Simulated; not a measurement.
# Be3AlB4, r2SCAN: a self-consistent calculation at fixed positions

Program: an electronic-structure code (development build), plane waves with its own PAW datasets. The cell is a known structure type with other elements put in, then strained and with its atoms displaced. It was generated, and needn't be a real material.

## Input

Lengths are in Å, energies in eV and positions fractional. Keys for the starting density, mixing and convergence are left out.

```yaml
crystal:
  lattice:
    - [2.888535, -0.005958, -0.002544]
    - [-0.016014, 7.757631, -0.010108]
    - [-0.002527, -0.003735, 2.866367]
  atoms:
    - { symbol: Be, position: [0.011206, 0.313026, 0.949609] }
    - { symbol: Be, position: [0.036106, 0.684773, 0.001874] }
    - { symbol: Al, position: [0.465818, 0.51522, 0.485966] }
    - { symbol: B, position: [0.492556, 0.220646, 0.492169] }
    - { symbol: B, position: [0.553198, 0.792952, 0.482807] }
    - { symbol: B, position: [0.969906, 0.116281, 0.494348] }
    - { symbol: B, position: [0.991276, 0.898484, 0.485253] }
    - { symbol: Be, position: [0.50524, 0.983685, 0.918613] }
kpoints:
  mp_grid: { grid: [6, 3, 6], shift: [0.5, 0.0, 0.0] }
magnetization:
  spin_polarized: false
scf:
  occupations: { method: fermi_dirac }
  lower_state_search: "off"
hamiltonian:
  pseudopotentials: { kind: paw }
  xc: r2scan
basis:
  ecutwfc: 500
```

## Result

- Free energy: -1443.9467 eV per cell, -180.4933 eV per atom (its zero depends on the PAW datasets)
- Energy extrapolated to zero smearing: -1443.9206 eV per cell
- Valence electrons: 21
- k-points at the start of the run: 54
- Spin: not polarised

Electrons near each atom are the smooth valence density's integral over a sphere (radii in Å: Be 1.31, Al 1.40, B 1.15). The spheres may overlap, only waves up to 11 Å⁻¹ are summed, and the values aren't ionic charges.

| Atom | Electrons |
|---|---|
| Be 1 | 2.29 |
| Be 2 | 2.30 |
| Al 3 | 2.60 |
| B 4 | 3.37 |
| B 5 | 3.51 |
| B 6 | 3.60 |
| B 7 | 3.68 |
| Be 8 | 2.45 |

Long-wave Fourier components of the smooth valence density, as its integral over the cell times exp(-iG·r), in electrons:

| h k l | d, Å | Re | Im |
|---|---|---|---|
| 0 1 0 | 7.758 | 3.35 | 0.14 |
| 0 2 0 | 3.879 | -2.03 | 0.18 |
| 1 0 0 | 2.889 | 0.16 | 0.52 |
| 0 0 1 | 2.866 | -4.56 | 0.04 |
| 1 -1 0 | 2.711 | 1.26 | 0.64 |
| 1 1 0 | 2.703 | 0.66 | 0.44 |
| 0 1 -1 | 2.691 | -2.43 | 0.09 |
| 0 1 1 | 2.686 | -1.94 | 0.18 |
| 0 3 0 | 2.586 | -1.73 | 0.60 |
| 1 -2 0 | 2.321 | 1.55 | 0.04 |
| 1 2 0 | 2.312 | 1.34 | -0.37 |
| 0 2 -1 | 2.308 | 1.09 | -0.25 |
| 0 2 1 | 2.302 | 1.04 | 0.08 |
| 1 0 -1 | 2.036 | -0.10 | -0.39 |

This state isn't known to be the ground state.
